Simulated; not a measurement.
# Hf, PBE: a self-consistent calculation at fixed positions

Program: an electronic-structure code (development build), plane waves with its own PAW datasets. The cell matches entry 1522789 of the Crystallography Open Database, at 1.017 times its volume per atom.

## Input

Lengths are in Å, energies in eV and positions fractional. Keys for the starting density, mixing and convergence are left out.

```yaml
crystal:
  lattice:
    - [-1.815237, 1.815237, 1.815237]
    - [1.815237, -1.815237, 1.815237]
    - [1.815237, 1.815237, -1.815237]
  atoms:
    - { symbol: Hf, position: [0.0, 0.0, 0.0] }
kpoints:
  mp_grid: { grid: [7, 7, 7], shift: [0.0, 0.0, 0.0] }
magnetization:
  spin_polarized: false
scf:
  occupations: { method: fermi_dirac }
  lower_state_search: "off"
hamiltonian:
  pseudopotentials: { kind: paw }
  xc: pbe
basis:
  ecutwfc: 420
```

## Result

- Free energy: -15721.1808 eV per cell, -15721.1808 eV per atom (its zero depends on the PAW datasets)
- Energy extrapolated to zero smearing: -15721.1472 eV per cell
- Valence electrons: 26
- k-points at the start of the run: 20
- Spin: not polarised

Electrons near each atom are the smooth valence density's integral over a sphere (radii in Å: Hf 1.40). The spheres may overlap, only waves up to 11 Å⁻¹ are summed, and the values aren't ionic charges.

| Atom | Electrons |
|---|---|
| Hf 1 | 23.91 |

Long-wave Fourier components of the smooth valence density, as its integral over the cell times exp(-iG·r), in electrons:

| h k l | d, Å | Re | Im |
|---|---|---|---|
| 0 0 1 | 2.567 | 15.4 | 0.00 |
| 0 1 0 | 2.567 | 15.4 | 0.00 |
| 0 1 -1 | 2.567 | 15.4 | 0.00 |
| 1 0 0 | 2.567 | 15.4 | 0.00 |
| 1 0 -1 | 2.567 | 15.4 | 0.00 |
| 1 -1 0 | 2.567 | 15.4 | 0.00 |
| 1 1 -1 | 1.815 | 10.8 | 0.00 |
| 1 -1 1 | 1.815 | 10.8 | 0.00 |
| 1 -1 -1 | 1.815 | 10.8 | 0.00 |
| 0 1 1 | 1.482 | 7.66 | 0.00 |
| 0 1 -2 | 1.482 | 7.66 | 0.00 |
| 0 2 -1 | 1.482 | 7.66 | 0.00 |
| 1 0 1 | 1.482 | 7.66 | 0.00 |
| 1 0 -2 | 1.482 | 7.66 | 0.00 |

This state isn't known to be the ground state.
